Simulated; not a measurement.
# Ba3Bi3Na3, RPBE: a self-consistent calculation at fixed positions

Program: an electronic-structure code (development build), plane waves with its own PAW datasets. The cell is a slab in vacuum. It was generated, and needn't be a real material.

## Input

Lengths are in Å, energies in eV and positions fractional. Keys for the starting density, mixing and convergence are left out.

```yaml
crystal:
  lattice:
    - [5.106094, 0.0, 0.0]
    - [0.050153, 8.705771, 0.0]
    - [0.0, 0.0, 18.52092]
  atoms:
    - { symbol: Ba, position: [0.972197, 0.763704, 0.295079] }
    - { symbol: Ba, position: [0.987563, 0.629403, 0.056514] }
    - { symbol: Ba, position: [0.966351, 0.267465, 0.21131] }
    - { symbol: Bi, position: [0.025254, 0.063797, 0.045069] }
    - { symbol: Na, position: [0.503832, 0.304773, 0.055135] }
    - { symbol: Na, position: [0.473203, 0.452655, 0.352098] }
    - { symbol: Na, position: [0.510532, 0.925281, 0.137034] }
    - { symbol: Bi, position: [0.498528, 0.045635, 0.322725] }
    - { symbol: Bi, position: [0.48997, 0.563638, 0.178492] }
kpoints:
  mp_grid: { grid: [4, 2, 1], shift: [0.5, 0.5, 0.0] }
magnetization:
  spin_polarized: false
scf:
  occupations: { method: methfessel_paxton, width: 0.0157 }
  lower_state_search: "off"
hamiltonian:
  pseudopotentials: { kind: paw }
  xc: rpbe
basis:
  ecutwfc: 420
```

## Result

- Free energy: -59584.7854 eV per cell, -6620.5317 eV per atom (its zero depends on the PAW datasets)
- Energy extrapolated to zero smearing: -59584.7854 eV per cell
- Valence electrons: 102
- k-points at the start of the run: 4
- Spin: not polarised

Electrons near each atom are the smooth valence density's integral over a sphere (radii in Å: Ba 1.40, Bi 1.40, Na 1.40). The spheres may overlap, only waves up to 11 Å⁻¹ are summed, and the values aren't ionic charges.

| Atom | Electrons |
|---|---|
| Ba 1 | 7.35 |
| Ba 2 | 7.36 |
| Ba 3 | 7.36 |
| Bi 4 | 12.85 |
| Na 5 | 8.26 |
| Na 6 | 8.19 |
| Na 7 | 8.27 |
| Bi 8 | 12.85 |
| Bi 9 | 12.98 |

Long-wave Fourier components of the smooth valence density, as the integral over the cell of the density times exp(-iG·r), in electrons:

| h k l | d, Å | Re | Im |
|---|---|---|---|
| 0 0 1 | 18.521 | 31.5 | -69.5 |
| 0 0 2 | 9.261 | -11.1 | -18.3 |
| 0 1 0 | 8.706 | 4.51 | -4.66 |
| 0 1 1 | 7.879 | 2.25 | -3.46 |
| 0 1 -1 | 7.879 | 2.22 | -3.14 |
| 0 1 2 | 6.343 | 6.84 | -2.42 |
| 0 1 -2 | 6.343 | 4.12 | -10.9 |
| 0 0 3 | 6.174 | 17.3 | -14.4 |
| 1 0 0 | 5.106 | -16.2 | -0.35 |
| 0 1 3 | 5.036 | 9.13 | -11.9 |
| 0 1 -3 | 5.036 | 18.1 | -4.94 |
| 1 0 1 | 4.922 | 9.70 | 18.1 |
| 1 0 -1 | 4.922 | 8.43 | -18.6 |
| 0 0 4 | 4.630 | -6.17 | -26.1 |

This state isn't known to be the ground state.
